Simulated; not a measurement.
# CuTe3, r2SCAN +U with spin-orbit coupling: a self-consistent calculation at fixed positions

Program: an electronic-structure code (development build), plane waves with its own PAW datasets. The cell is a known structure type with other elements put in, then strained and with its atoms displaced. It was generated, and needn't be a real material.

## Input

Lengths are in Å, energies in eV and positions fractional. Keys for the starting density, mixing and convergence are left out.

```yaml
crystal:
  lattice:
    - [4.222443, 2.448447, 1.71807]
    - [-4.219274, 2.437296, 1.726111]
    - [-0.008072, -4.875807, 1.707994]
  atoms:
    - { symbol: Cu, position: [0.016847, 0.017523, 0.022348], spin: 1, spin_axis: [-0.00156, -0.94377, 0.3306] }
    - { symbol: Te, position: [0.4911, 0.966786, 0.485109] }
    - { symbol: Te, position: [0.542459, 0.556494, 0.027272] }
    - { symbol: Te, position: [0.018615, 0.502235, 0.540924] }
kpoints:
  mp_grid: { grid: [4, 4, 4], shift: [0.5, 0.0, 0.0] }
magnetization:
  noncollinear: true
  spin_orbit: true
scf:
  occupations: { method: fermi_dirac }
hamiltonian:
  pseudopotentials: { kind: paw_fr }
  xc: r2scan
  hubbard:
    projectors: all-electron-ortho-atomic
    sites: [{ species: Cu, l: d, u_eff: 2.34 }]
basis:
  ecutwfc: 500
```

## Result

- Free energy: -27578.7366 eV per cell, -6894.6841 eV per atom (its zero depends on the PAW datasets)
- Energy extrapolated to zero smearing: -27578.6933 eV per cell
- Valence electrons: 67
- k-points at the start of the run: 64
- Spin: spinor wavefunctions, with every site's spin moment under 0.01 μB

Electrons near each atom are the smooth valence density's integral over a sphere (radii in Å: Cu 1.40, Te 1.40). The spheres may overlap, only waves up to 11 Å⁻¹ are summed, and the values aren't ionic charges.

| Atom | Electrons |
|---|---|
| Cu 1 | 18.13 |
| Te 2 | 14.10 |
| Te 3 | 14.13 |
| Te 4 | 14.09 |

Eigenvalues of the Hubbard occupation matrices (spin and orbital together):

- Cu 1 3d: 0.98 0.98 0.98 0.98 0.99 0.99 0.99 0.99 0.99 0.99

Long-wave Fourier components of the smooth valence density, as its integral over the cell times exp(-iG·r), in electrons:

| h k l | d, Å | Re | Im |
|---|---|---|---|
| 1 0 -1 | 4.229 | 4.77 | -0.39 |
| 1 -1 0 | 4.221 | 4.76 | 4.11 |
| 0 1 -1 | 4.219 | 4.55 | 4.16 |
| 0 1 0 | 4.217 | 5.03 | 4.92 |
| 1 0 0 | 4.214 | 4.87 | -0.65 |
| 0 0 1 | 4.205 | 4.73 | -2.40 |
| 1 1 -1 | 2.989 | 41.4 | -2.33 |
| 1 -1 -1 | 2.984 | 41.6 | 3.63 |
| 1 -1 1 | 2.974 | 41.6 | -6.59 |
| 2 0 -1 | 2.440 | 4.91 | -3.90 |
| 2 -1 -1 | 2.440 | 5.52 | 2.30 |
| 1 1 -2 | 2.439 | 5.68 | -4.65 |
| 0 2 -1 | 2.438 | 4.90 | -9.07 |
| 1 -2 0 | 2.437 | 6.56 | 0.23 |

This state isn't known to be the ground state.
